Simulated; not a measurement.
# P2Pr2, r2SCAN +U: a self-consistent calculation at fixed positions

Program: an electronic-structure code (development build), plane waves with its own PAW datasets. The cell matches entry 1538018 of the Crystallography Open Database, at 0.994 times its volume per atom.

## Input

Lengths are in Å, energies in eV and positions fractional. Keys for the starting density, mixing and convergence are left out.

```yaml
crystal:
  lattice:
    - [2.947829, 2.947829, 5.895658]
    - [5.895658, 2.947829, 2.947829]
    - [2.947829, 5.895658, 2.947829]
  atoms:
    - { symbol: P, position: [0.0, 0.0, 0.0] }
    - { symbol: P, position: [0.5, 0.5, 0.5] }
    - { symbol: Pr, position: [0.25, 0.25, 0.25], spin: 2.0 }
    - { symbol: Pr, position: [0.75, 0.75, 0.75], spin: 2.0 }
kpoints:
  mp_grid: { grid: [5, 5, 5], shift: [0.5, 0.5, 0.5] }
magnetization:
  spin_polarized: true
scf:
  occupations: { method: fermi_dirac }
hamiltonian:
  pseudopotentials: { kind: paw }
  xc: r2scan
  hubbard:
    sites: [{ species: Pr, l: f, u_eff: 6.53 }]
    projectors: all-electron-ortho-atomic
basis:
  ecutwfc: 500
```

## Result

- Free energy: -15421.5471 eV per cell, -3855.3868 eV per atom (its zero depends on the PAW datasets)
- Energy extrapolated to zero smearing: -15421.5366 eV per cell
- Valence electrons: 36
- k-points at the start of the run: 63 (the crystal's symmetry wasn't imposed)
- Spin: collinear
- Total spin moment of the cell: about 4.0 μB

Electrons near each atom are the smooth valence density's integral over a sphere (radii in Å: P 1.39, Pr 1.40). The spheres may overlap, only waves up to 11 Å⁻¹ are summed, and the values aren't ionic charges. The spin moments are the program's own, from other spheres that don't overlap.

| Atom | Electrons | Spin moment, μB |
|---|---|---|
| P 1 | 4.62 | -0.05 |
| P 2 | 4.62 | -0.05 |
| Pr 3 | 10.33 | 1.98 |
| Pr 4 | 10.33 | 1.98 |

Long-wave Fourier components of the smooth valence density, as its integral over the cell times exp(-iG·r), in electrons:

| h k l | d, Å | Re | Im |
|---|---|---|---|
| 1 0 1 | 3.404 | -8.27 | 0.00 |
| 1 1 0 | 3.404 | -8.31 | 0.00 |
| 0 1 1 | 3.404 | -8.27 | 0.00 |
| 2 2 2 | 3.404 | -8.27 | 0.00 |
| 1 2 1 | 2.948 | 14.4 | 0.00 |
| 2 1 1 | 2.948 | 14.4 | 0.00 |
| 1 1 2 | 2.948 | 14.4 | 0.00 |
| 0 1 -1 | 2.084 | 6.22 | 0.00 |
| 1 0 -1 | 2.084 | 6.22 | 0.00 |
| 1 -1 0 | 2.084 | 6.20 | 0.00 |
| 3 2 3 | 2.084 | 6.21 | 0.00 |
| 2 3 3 | 2.084 | 6.21 | 0.00 |
| 3 3 2 | 2.084 | 6.24 | 0.00 |
| 0 0 2 | 1.778 | -3.32 | 0.00 |

This state isn't known to be the ground state. An open f shell has many self-consistent states, and a run often ends in a higher one.
